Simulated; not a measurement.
# Sb4, a composed functional: a self-consistent calculation at fixed positions

Program: an electronic-structure code (development build), plane waves with its own PAW datasets. The cell is a slab in vacuum. It was generated, and needn't be a real material.

## Input

Lengths are in Å, energies in eV and positions fractional. Keys for the starting density, mixing and convergence are left out.

```yaml
crystal:
  lattice:
    - [4.466557, 0.0, 0.0]
    - [-2.158277, -3.68273, 0.0]
    - [0.0, 0.0, 21.81098216]
  atoms:
    - { symbol: Sb, position: [0.971862, 0.96367, 0.44590395] }
    - { symbol: Sb, position: [0.163611, 0.581425, 0.61028807] }
    - { symbol: Sb, position: [0.352929, 0.680033, 0.38971193] }
    - { symbol: Sb, position: [0.622622, 0.346006, 0.54340913] }
kpoints:
  mp_grid: { grid: [5, 5, 1], shift: [0.0, 0.5, 0.0] }
magnetization:
  spin_polarized: false
scf:
  occupations: { method: cold, width: 0.0626 }
  lower_state_search: "off"
hamiltonian:
  pseudopotentials: { kind: paw }
  xc:
    exchange: { pbe: { weight: 1.0, kappa: 1.068, mu: 0.2539 } }
    correlation: lyp
efield:
  axis: 3
  dipole_correction: true
  amplitude: 0.212
basis:
  ecutwfc: 420
```

## Result

- Free energy: -26060.8105 eV per cell, -6515.2026 eV per atom (its zero depends on the PAW datasets)
- Energy extrapolated to zero smearing: -26060.8100 eV per cell
- Valence electrons: 60
- k-points at the start of the run: 13
- Spin: not polarised

Electrons near each atom are the smooth valence density's integral over a sphere (radii in Å: Sb 1.40). The spheres may overlap, only waves up to 11 Å⁻¹ are summed, and the values aren't ionic charges.

| Atom | Electrons |
|---|---|
| Sb 1 | 13.18 |
| Sb 2 | 13.11 |
| Sb 3 | 13.15 |
| Sb 4 | 13.17 |

Long-wave Fourier components of the smooth valence density, as its integral over the cell times exp(-iG·r), in electrons:

| h k l | d, Å | Re | Im |
|---|---|---|---|
| 0 0 1 | 21.811 | -51.0 | -0.98 |
| 0 0 2 | 10.905 | 28.5 | 1.57 |
| 0 0 3 | 7.270 | -3.14 | -1.60 |
| 0 0 4 | 5.453 | -14.7 | 1.06 |
| 0 0 5 | 4.362 | 20.4 | -0.10 |
| 1 0 0 | 3.853 | 1.87 | -8.40 |
| 1 0 1 | 3.795 | -2.75 | 6.67 |
| 1 0 -1 | 3.795 | -0.78 | 2.63 |
| 1 -1 0 | 3.785 | -5.30 | 3.64 |
| 1 -1 1 | 3.729 | 7.78 | -7.28 |
| 1 -1 -1 | 3.729 | -2.64 | 5.91 |
| 0 1 0 | 3.683 | -9.21 | 8.28 |
| 0 0 6 | 3.635 | -15.9 | -1.08 |
| 1 0 2 | 3.633 | 3.39 | 3.31 |

This state isn't known to be the ground state.
